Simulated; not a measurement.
# Ho2Y2O8, a composed functional: a self-consistent calculation at fixed positions

Program: an electronic-structure code (development build), plane waves with its own PAW datasets. The cell is a known structure type with other elements put in, at an estimated volume. It was generated, and needn't be a real material.

## Input

Lengths are in Å, energies in eV and positions fractional. Keys for the starting density, mixing and convergence are left out.

```yaml
crystal:
  lattice:
    - [-0.427201, 0.0, 5.353676]
    - [5.612118, 0.0, 0.0]
    - [2.592459, 5.798765, 2.676838]
  atoms:
    - { symbol: Ho, position: [0.87901, 0.12901, 0.24198] }
    - { symbol: Ho, position: [0.12099, 0.87099, 0.75802] }
    - { symbol: "Y", position: [0.35628, 0.60628, 0.28744] }
    - { symbol: "Y", position: [0.64372, 0.39372, 0.71256] }
    - { symbol: O, position: [0.49157, 0.28591, 0.43614] }
    - { symbol: O, position: [0.07229, 0.77795, 0.43614] }
    - { symbol: O, position: [0.50843, 0.71409, 0.56386] }
    - { symbol: O, position: [0.92771, 0.22205, 0.56386] }
    - { symbol: O, position: [0.78732, 0.44772, 0.9203] }
    - { symbol: O, position: [0.29238, 0.13198, 0.9203] }
    - { symbol: O, position: [0.21268, 0.55228, 0.0797] }
    - { symbol: O, position: [0.70762, 0.86802, 0.0797] }
kpoints:
  mp_grid: { grid: [4, 4, 3], shift: [0.0, 0.0, 0.0] }
magnetization:
  spin_polarized: false
scf:
  occupations: { method: tetrahedron }
  lower_state_search: "off"
hamiltonian:
  pseudopotentials: { kind: paw }
  xc: { exchange: { rpw86: 0.46, slater: 0.54 }, correlation: pbe }
basis:
  ecutwfc: 420
```

## Result

- Free energy: -34427.5486 eV per cell, -2868.9624 eV per atom (its zero depends on the PAW datasets)
- Valence electrons: 112
- k-points at the start of the run: 26
- Spin: not polarised

Electrons near each atom are the smooth valence density's integral over a sphere (radii in Å: Ho 1.40, Y 1.40, O 0.95). The spheres may overlap, only waves up to 11 Å⁻¹ are summed, and the values aren't ionic charges.

| Atom | Electrons |
|---|---|
| Ho 1 | 18.70 |
| Ho 2 | 18.70 |
| Y 3 | 9.80 |
| Y 4 | 9.80 |
| O 5 | 5.55 |
| O 6 | 5.54 |
| O 7 | 5.55 |
| O 8 | 5.54 |
| O 9 | 5.56 |
| O 10 | 5.56 |
| O 11 | 5.56 |
| O 12 | 5.56 |

Long-wave Fourier components of the smooth valence density, as its integral over the cell times exp(-iG·r), in electrons:

| h k l | d, Å | Re | Im |
|---|---|---|---|
| 0 0 1 | 5.799 | -3.17 | 0.00 |
| 0 1 0 | 5.039 | 7.62 | 0.00 |
| 0 1 1 | 5.039 | -7.62 | 0.00 |
| 1 0 0 | 4.861 | 13.5 | 0.00 |
| 1 0 1 | 4.861 | 13.5 | 0.00 |
| 1 -1 1 | 3.310 | 40.6 | 0.00 |
| 1 -1 -1 | 3.310 | -40.6 | 0.00 |
| 0 1 -1 | 3.180 | 9.85 | 0.00 |
| 0 1 2 | 3.180 | -9.85 | 0.00 |
| 1 0 2 | 3.134 | -5.45 | 0.00 |
| 1 0 -1 | 3.134 | -5.45 | 0.00 |
| 1 1 0 | 3.133 | 38.2 | 0.00 |
| 1 1 2 | 3.133 | -38.2 | 0.00 |
| 0 0 2 | 2.899 | -13.7 | 0.00 |

This state isn't known to be the ground state.
